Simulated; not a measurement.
# Ba4Si2, r2SCAN: a self-consistent calculation at fixed positions

Program: an electronic-structure code (development build), plane waves with its own PAW datasets. The cell is a known structure type with other elements put in, then strained and with its atoms displaced. It was generated, and needn't be a real material.

## Input

Lengths are in Å, energies in eV and positions fractional. Keys for the starting density, mixing and convergence are left out.

```yaml
crystal:
  lattice:
    - [-0.037244, 5.059372, -0.090258]
    - [4.88819, -0.037244, -0.046703]
    - [2.504495, 2.663782, -8.3658]
  atoms:
    - { symbol: Ba, position: [0.495625, 0.987857, 0.002235] }
    - { symbol: Ba, position: [0.002954, 0.48711, 0.993802] }
    - { symbol: Ba, position: [0.32688, 0.325471, 0.345349] }
    - { symbol: Ba, position: [0.669148, 0.674995, 0.653764] }
    - { symbol: Si, position: [0.144599, 0.131067, 0.727902] }
    - { symbol: Si, position: [0.866171, 0.857985, 0.27015] }
kpoints:
  mp_grid: { grid: [4, 4, 2], shift: [0.0, 0.0, 0.0] }
magnetization:
  spin_polarized: false
scf:
  occupations: { method: fermi_dirac }
  lower_state_search: "off"
hamiltonian:
  pseudopotentials: { kind: paw }
  xc: r2scan
basis:
  ecutwfc: 500
```

## Result

- Free energy: -25137.0516 eV per cell, -4189.5086 eV per atom (its zero depends on the PAW datasets)
- Energy extrapolated to zero smearing: -25136.9938 eV per cell
- Valence electrons: 48
- k-points at the start of the run: 20
- Spin: not polarised

Electrons near each atom are the smooth valence density's integral over a sphere (radii in Å: Ba 1.40, Si 1.40). The spheres may overlap, only waves up to 11 Å⁻¹ are summed, and the values aren't ionic charges.

| Atom | Electrons |
|---|---|
| Ba 1 | 7.48 |
| Ba 2 | 7.48 |
| Ba 3 | 7.39 |
| Ba 4 | 7.39 |
| Si 5 | 3.13 |
| Si 6 | 3.12 |

Long-wave Fourier components of the smooth valence density, as the integral over the cell of the density times exp(-iG·r), in electrons:

| h k l | d, Å | Re | Im |
|---|---|---|---|
| 0 0 1 | 8.292 | 6.39 | 0.18 |
| 1 0 1 | 4.886 | -2.03 | -0.14 |
| 1 0 0 | 4.788 | -2.44 | -0.49 |
| 0 1 1 | 4.713 | -2.30 | -0.23 |
| 0 1 0 | 4.663 | -2.11 | 0.10 |
| 0 0 2 | 4.146 | 2.54 | 0.20 |
| 1 0 2 | 3.801 | 6.41 | 0.53 |
| 0 1 2 | 3.697 | 6.33 | -0.61 |
| 1 0 -1 | 3.665 | 6.18 | -0.24 |
| 0 1 -1 | 3.627 | 6.12 | 0.09 |
| 1 -1 0 | 3.542 | 3.44 | 0.54 |
| 1 1 1 | 3.487 | 3.35 | -0.68 |
| 1 -1 1 | 3.271 | -12.7 | 0.44 |
| 1 1 2 | 3.260 | -12.4 | -0.91 |

This state isn't known to be the ground state.
